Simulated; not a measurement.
# Pb3Ho, a composed functional: a self-consistent calculation at fixed positions

Program: an electronic-structure code (development build), plane waves with its own PAW datasets. The cell matches entry 1538903 of the Crystallography Open Database, at 1.010 times its volume per atom.

## Input

Lengths are in Å, energies in eV and positions fractional. Keys for the starting density, mixing and convergence are left out.

```yaml
crystal:
  lattice:
    - [4.816745, 0.0, 0.0]
    - [0.0, 4.816745, 0.0]
    - [0.0, 0.0, 4.816745]
  atoms:
    - { symbol: Pb, position: [0.0, 0.5, 0.5] }
    - { symbol: Pb, position: [0.5, 0.0, 0.5] }
    - { symbol: Pb, position: [0.5, 0.5, 0.0] }
    - { symbol: Ho, position: [0.0, 0.0, 0.0] }
kpoints:
  mp_grid: { grid: [2, 2, 2], shift: [0, 0, 0] }
magnetization:
  spin_polarized: false
scf:
  occupations: { method: gaussian, width: 0.1171 }
hamiltonian:
  pseudopotentials: { kind: paw }
  xc:
    exchange: pbe
    correlation: pbe
    exx: { coeff: 0.375, omega: 0.275 }
basis:
  ecutwfc: 420
```

## Result

The hybrid ran on the mesh above. Its free energy and density were then corrected to a 4×4×4 mesh, by adding the change that a PBE run showed between the two meshes.

- Free energy: -47051.6594 eV per cell, -11762.9149 eV per atom (its zero depends on the PAW datasets)
- Valence electrons: 63
- Spin: not polarised

Electrons near each atom are the smooth valence density's integral over a sphere (radii in Å: Pb 1.40, Ho 1.40). The spheres may overlap, only waves up to 11 Å⁻¹ are summed, and the values aren't ionic charges.

| Atom | Electrons |
|---|---|
| Pb 1 | 12.05 |
| Pb 2 | 12.08 |
| Pb 3 | 12.05 |
| Ho 4 | 18.66 |

Long-wave Fourier components of the smooth valence density, as its integral over the cell times exp(-iG·r), in electrons:

| h k l | d, Å | Re | Im |
|---|---|---|---|
| 0 0 1 | 4.817 | 6.34 | 0.00 |
| 0 1 0 | 4.817 | 6.37 | 0.00 |
| 1 0 0 | 4.817 | 6.34 | 0.00 |
| 0 1 1 | 3.406 | 5.93 | 0.00 |
| 0 1 -1 | 3.406 | 5.93 | 0.00 |
| 1 0 1 | 3.406 | 5.97 | 0.00 |
| 1 0 -1 | 3.406 | 5.97 | 0.00 |
| 1 1 0 | 3.406 | 5.93 | 0.00 |
| 1 -1 0 | 3.406 | 5.93 | 0.00 |
| 1 1 1 | 2.781 | 33.3 | 0.00 |
| 1 1 -1 | 2.781 | 33.3 | 0.00 |
| 1 -1 1 | 2.781 | 33.3 | 0.00 |
| 1 -1 -1 | 2.781 | 33.3 | 0.00 |
| 0 0 2 | 2.408 | 28.3 | 0.00 |

A later search on this cell and these settings reached a state 210 meV per atom lower, so the state above isn't the ground state.
